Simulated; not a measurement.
# OTm3In, r2SCAN: a self-consistent calculation at fixed positions

Program: an electronic-structure code (development build), plane waves with its own PAW datasets. The cell is a known structure type with other elements put in, then strained and with its atoms displaced. It was generated, and needn't be a real material.

## Input

Lengths are in Å, energies in eV and positions fractional. Keys for the starting density, mixing and convergence are left out.

```yaml
crystal:
  lattice:
    - [4.623194, 0.011318, 0.00809]
    - [0.011318, 4.614197, 0.014821]
    - [0.00809, 0.014821, 4.651751]
  atoms:
    - { symbol: O, position: [0.541082, 0.488856, 0.503155] }
    - { symbol: Tm, position: [0.508779, 0.491728, 0.009249] }
    - { symbol: Tm, position: [0.009669, 0.50013, 0.520376] }
    - { symbol: Tm, position: [0.483898, 0.019386, 0.515732] }
    - { symbol: In, position: [0.996051, 0.970151, 0.988903] }
kpoints:
  mp_grid: { grid: [4, 4, 4], shift: [0.5, 0.5, 0.5] }
magnetization:
  spin_polarized: false
scf:
  occupations: { method: fermi_dirac }
  lower_state_search: standard
hamiltonian:
  pseudopotentials: { kind: paw }
  xc: r2scan
basis:
  ecutwfc: 500
```

## Result

- Free energy: -44951.3790 eV per cell, -8990.2758 eV per atom (its zero depends on the PAW datasets)
- Energy extrapolated to zero smearing: -44950.9318 eV per cell
- Valence electrons: 88
- k-points at the start of the run: 32
- Spin: not polarised

Electrons near each atom are the smooth valence density's integral over a sphere (radii in Å: O 0.95, Tm 1.40, In 1.40). The spheres may overlap, only waves up to 11 Å⁻¹ are summed, and the values aren't ionic charges.

| Atom | Electrons |
|---|---|
| O 1 | 5.81 |
| Tm 2 | 21.00 |
| Tm 3 | 21.05 |
| Tm 4 | 21.04 |
| In 5 | 11.68 |

Long-wave Fourier components of the smooth valence density, as its integral over the cell times exp(-iG·r), in electrons:

| h k l | d, Å | Re | Im |
|---|---|---|---|
| 0 0 1 | 4.652 | -14.0 | 4.05 |
| 1 0 0 | 4.623 | -13.9 | -0.42 |
| 0 1 0 | 4.614 | -14.4 | -1.77 |
| 0 1 1 | 3.286 | -3.68 | 3.96 |
| 1 0 1 | 3.285 | -3.48 | 4.49 |
| 1 1 0 | 3.274 | -3.91 | 2.16 |
| 1 0 -1 | 3.273 | -4.10 | 0.62 |
| 0 1 -1 | 3.265 | -3.77 | 2.06 |
| 1 -1 0 | 3.258 | -3.69 | -7.28 |
| 1 1 1 | 2.686 | 46.2 | -2.68 |
| 1 -1 -1 | 2.671 | 45.8 | 4.66 |
| 1 1 -1 | 2.668 | 46.5 | 4.57 |
| 1 -1 1 | 2.666 | 46.2 | -2.53 |
| 0 0 2 | 2.326 | 48.6 | -6.88 |

This state isn't known to be the ground state.
